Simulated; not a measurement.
# NCd4As3, a composed functional: a self-consistent calculation at fixed positions

Program: an electronic-structure code (development build), plane waves with its own PAW datasets. The cell is a known structure type with other elements put in, then strained and with its atoms displaced. It was generated, and needn't be a real material.

## Input

Lengths are in Å, energies in eV and positions fractional. Keys for the starting density, mixing and convergence are left out.

```yaml
crystal:
  lattice:
    - [4.016759, 0.017892, 0.027303]
    - [-1.992884, 3.595836, -0.012435]
    - [-1.92808, 1.196513, 11.187173]
  atoms:
    - { symbol: "N", position: [0.521127, 0.48331, 0.495989] }
    - { symbol: Cd, position: [0.139189, 0.948114, 0.254542] }
    - { symbol: Cd, position: [0.982254, 0.114448, 0.748719] }
    - { symbol: Cd, position: [0.272177, 0.696638, 0.91211] }
    - { symbol: Cd, position: [0.695898, 0.278793, 0.096297] }
    - { symbol: As, position: [0.225472, 0.802903, 0.692342] }
    - { symbol: As, position: [0.811827, 0.254696, 0.31222] }
    - { symbol: As, position: [0.042294, 0.045687, 0.998502] }
kpoints:
  mp_grid: { grid: [5, 5, 2], shift: [0.5, 0.0, 0.5] }
magnetization:
  spin_polarized: false
scf:
  occupations: { method: gaussian, width: 0.0192 }
  lower_state_search: "off"
hamiltonian:
  pseudopotentials: { kind: paw }
  xc: { exchange: r2scan, correlation: pbesol }
basis:
  ecutwfc: 500
```

## Result

- Free energy: -48093.6482 eV per cell, -6011.7060 eV per atom (its zero depends on the PAW datasets)
- Energy extrapolated to zero smearing: -48093.6469 eV per cell
- Valence electrons: 130
- k-points at the start of the run: 25
- Spin: not polarised

Electrons near each atom are the smooth valence density's integral over a sphere (radii in Å: N 1.02, Cd 1.40, As 1.40). The spheres may overlap, only waves up to 11 Å⁻¹ are summed, and the values aren't ionic charges.

| Atom | Electrons |
|---|---|
| N 1 | 4.11 |
| Cd 2 | 19.08 |
| Cd 3 | 19.19 |
| Cd 4 | 19.13 |
| Cd 5 | 19.11 |
| As 6 | 14.46 |
| As 7 | 14.33 |
| As 8 | 14.64 |

Long-wave Fourier components of the smooth valence density, as its integral over the cell times exp(-iG·r), in electrons:

| h k l | d, Å | Re | Im |
|---|---|---|---|
| 0 0 1 | 11.200 | 30.4 | -0.68 |
| 0 0 2 | 5.600 | -22.5 | 0.99 |
| 0 0 3 | 3.733 | 24.8 | -0.49 |
| 0 1 0 | 3.584 | 28.2 | -9.79 |
| 0 1 1 | 3.525 | -14.8 | -2.46 |
| 1 0 0 | 3.507 | 30.1 | -13.5 |
| 1 -1 -1 | 3.473 | 16.9 | -3.99 |
| 1 0 -1 | 3.438 | -16.2 | -8.87 |
| 1 -1 0 | 3.430 | -15.9 | -5.32 |
| 0 1 -1 | 3.312 | 26.7 | -2.32 |
| 1 0 1 | 3.262 | 27.3 | 0.66 |
| 1 -1 -2 | 3.214 | 20.7 | 3.66 |
| 0 1 2 | 3.177 | -33.3 | -1.14 |
| 1 -1 1 | 3.116 | -28.8 | 6.43 |

This state isn't known to be the ground state.
